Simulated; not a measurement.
# O3F4H4Bi4, PBEsol: a self-consistent calculation at fixed positions

Program: an electronic-structure code (development build), plane waves with its own PAW datasets. The cell is a crystal's, with a point defect. It was generated, and needn't be a real material.

## Input

Lengths are in Å, energies in eV and positions fractional. Keys for the starting density, mixing and convergence are left out.

```yaml
crystal:
  lattice:
    - [5.142749, 0.223892, 0.241442]
    - [0.267065, 6.294519, 0.095303]
    - [0.333582, 0.110387, 7.048715]
  atoms:
    - { symbol: O, position: [0.981651, 0.904719, 0.634304] }
    - { symbol: O, position: [0.030711, 0.409375, 0.884476] }
    - { symbol: O, position: [0.488138, 0.576726, 0.375202] }
    - { symbol: F, position: [0.408708, 0.110963, 0.618193] }
    - { symbol: F, position: [0.081009, 0.873505, 0.127445] }
    - { symbol: F, position: [0.905606, 0.392083, 0.384952] }
    - { symbol: F, position: [0.602018, 0.604885, 0.868619] }
    - { symbol: H, position: [0.35068, 0.009551, 0.127116] }
    - { symbol: H, position: [0.157002, 0.997571, 0.630105] }
    - { symbol: H, position: [0.863516, 0.488499, 0.868049] }
    - { symbol: H, position: [0.645591, 0.507581, 0.366575] }
    - { symbol: Bi, position: [0.244674, 0.509545, 0.630833] }
    - { symbol: Bi, position: [0.2717, 0.490042, 0.120743] }
    - { symbol: Bi, position: [0.731652, 0.994373, 0.387722] }
    - { symbol: Bi, position: [0.770699, 0.007773, 0.880345] }
kpoints:
  mp_grid: { grid: [4, 3, 3], shift: [0.0, 0.0, 0.5] }
magnetization:
  spin_polarized: false
scf:
  occupations: { method: fermi_dirac }
  lower_state_search: "off"
hamiltonian:
  pseudopotentials: { kind: paw }
  xc: pbesol
total_charge: 1
basis:
  ecutwfc: 420
```

## Result

- Free energy: -53916.1133 eV per cell, -3594.4076 eV per atom (its zero depends on the PAW datasets)
- Energy extrapolated to zero smearing: -53916.0151 eV per cell
- Valence electrons: 109
- k-points at the start of the run: 19
- Spin: not polarised

Electrons near each atom are the smooth valence density's integral over a sphere (radii in Å: O 0.95, F 0.96, H 0.66, Bi 1.40). The spheres may overlap, only waves up to 11 Å⁻¹ are summed, and the values aren't ionic charges.

| Atom | Electrons |
|---|---|
| O 1 | 5.75 |
| O 2 | 5.86 |
| O 3 | 5.92 |
| F 4 | 6.65 |
| F 5 | 6.60 |
| F 6 | 6.62 |
| F 7 | 6.63 |
| H 8 | 0.47 |
| H 9 | 0.75 |
| H 10 | 1.07 |
| H 11 | 1.33 |
| Bi 12 | 12.67 |
| Bi 13 | 12.53 |
| Bi 14 | 12.52 |
| Bi 15 | 12.66 |

Long-wave Fourier components of the smooth valence density, as its integral over the cell times exp(-iG·r), in electrons:

| h k l | d, Å | Re | Im |
|---|---|---|---|
| 0 0 1 | 7.024 | -3.97 | 5.10 |
| 0 1 0 | 6.275 | -5.74 | 2.81 |
| 1 0 0 | 5.112 | 4.54 | -0.09 |
| 0 1 1 | 4.738 | -2.13 | 7.17 |
| 0 1 -1 | 4.623 | -5.35 | 0.96 |
| 1 0 1 | 4.327 | 4.84 | -0.65 |
| 1 1 0 | 4.137 | 4.55 | 28.2 |
| 1 0 -1 | 3.963 | 5.12 | -1.88 |
| 1 -1 0 | 3.810 | 5.70 | 29.1 |
| 1 1 1 | 3.715 | 0.80 | -8.40 |
| 0 0 2 | 3.512 | 2.33 | 4.77 |
| 1 1 -1 | 3.431 | 5.05 | 6.24 |
| 1 -1 1 | 3.427 | 4.43 | 4.83 |
| 1 -1 -1 | 3.276 | 3.65 | -0.85 |

This state isn't known to be the ground state.
